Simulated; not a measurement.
# F6CdPd, PBE with spin-orbit coupling: a self-consistent calculation at fixed positions

Program: an electronic-structure code (development build), plane waves with its own PAW datasets. The cell is strained, with displaced atoms. It was generated, and needn't be a real material.

## Input

Lengths are in Å, energies in eV and positions fractional. Keys for the starting density, mixing and convergence are left out.

```yaml
crystal:
  lattice:
    - [5.208377, -0.003977, -0.000873]
    - [-2.607633, 4.508696, 0.002368]
    - [-2.606161, 1.50633, 4.911799]
  atoms:
    - { symbol: F, position: [0.246801, 0.036775, 0.776268] }
    - { symbol: F, position: [0.923937, 0.371354, 0.747031] }
    - { symbol: F, position: [0.538435, 0.742173, 0.723934] }
    - { symbol: F, position: [0.765059, 0.953148, 0.269817] }
    - { symbol: F, position: [0.077799, 0.517663, 0.29287] }
    - { symbol: F, position: [0.383478, 0.232487, 0.204375] }
    - { symbol: Cd, position: [0.539913, 0.446799, 0.516776] }
    - { symbol: Pd, position: [0.974685, 0.00044, 0.998572], spin: 1, spin_axis: [-0.4524, 0.26148, 0.85262] }
kpoints:
  mp_grid: { grid: [4, 4, 4], shift: [0.5, 0.5, 0.0] }
magnetization:
  noncollinear: true
  spin_orbit: true
scf:
  occupations: { method: fermi_dirac }
hamiltonian:
  pseudopotentials: { kind: paw_fr }
  xc: pbe
basis:
  ecutwfc: 420
```

## Result

- Free energy: -20076.0285 eV per cell, -2509.5036 eV per atom (its zero depends on the PAW datasets)
- Energy extrapolated to zero smearing: -20076.0168 eV per cell
- Valence electrons: 80
- k-points at the start of the run: 64
- Spin: spinor wavefunctions, with every site's spin moment under 0.01 μB

Electrons near each atom are the smooth valence density's integral over a sphere (radii in Å: F 0.96, Cd 1.40, Pd 1.40). The spheres may overlap, only waves up to 11 Å⁻¹ are summed, and the values aren't ionic charges.

| Atom | Electrons |
|---|---|
| F 1 | 6.58 |
| F 2 | 6.74 |
| F 3 | 6.56 |
| F 4 | 6.56 |
| F 5 | 6.55 |
| F 6 | 6.65 |
| Cd 7 | 18.72 |
| Pd 8 | 17.07 |

Long-wave Fourier components of the smooth valence density, as its integral over the cell times exp(-iG·r), in electrons:

| h k l | d, Å | Re | Im |
|---|---|---|---|
| 0 0 1 | 4.911 | -2.74 | 2.23 |
| 1 -1 -1 | 4.316 | 0.77 | 7.47 |
| 1 0 0 | 4.310 | -0.69 | 3.34 |
| 0 1 0 | 4.309 | 0.75 | -8.63 |
| 1 -1 0 | 3.847 | 23.4 | -1.45 |
| 0 1 1 | 3.846 | 26.6 | 1.11 |
| 1 0 -1 | 3.844 | 25.1 | -0.89 |
| 1 -1 -2 | 2.854 | 26.0 | -4.10 |
| 1 0 1 | 2.852 | 22.2 | -6.32 |
| 0 1 -1 | 2.851 | 27.6 | 1.91 |
| 1 -2 -1 | 2.604 | 2.06 | -4.12 |
| 2 -1 -1 | 2.604 | 5.13 | -5.48 |
| 1 1 0 | 2.601 | 9.88 | -0.95 |
| 0 1 2 | 2.467 | -5.12 | 0.97 |

This state isn't known to be the ground state.
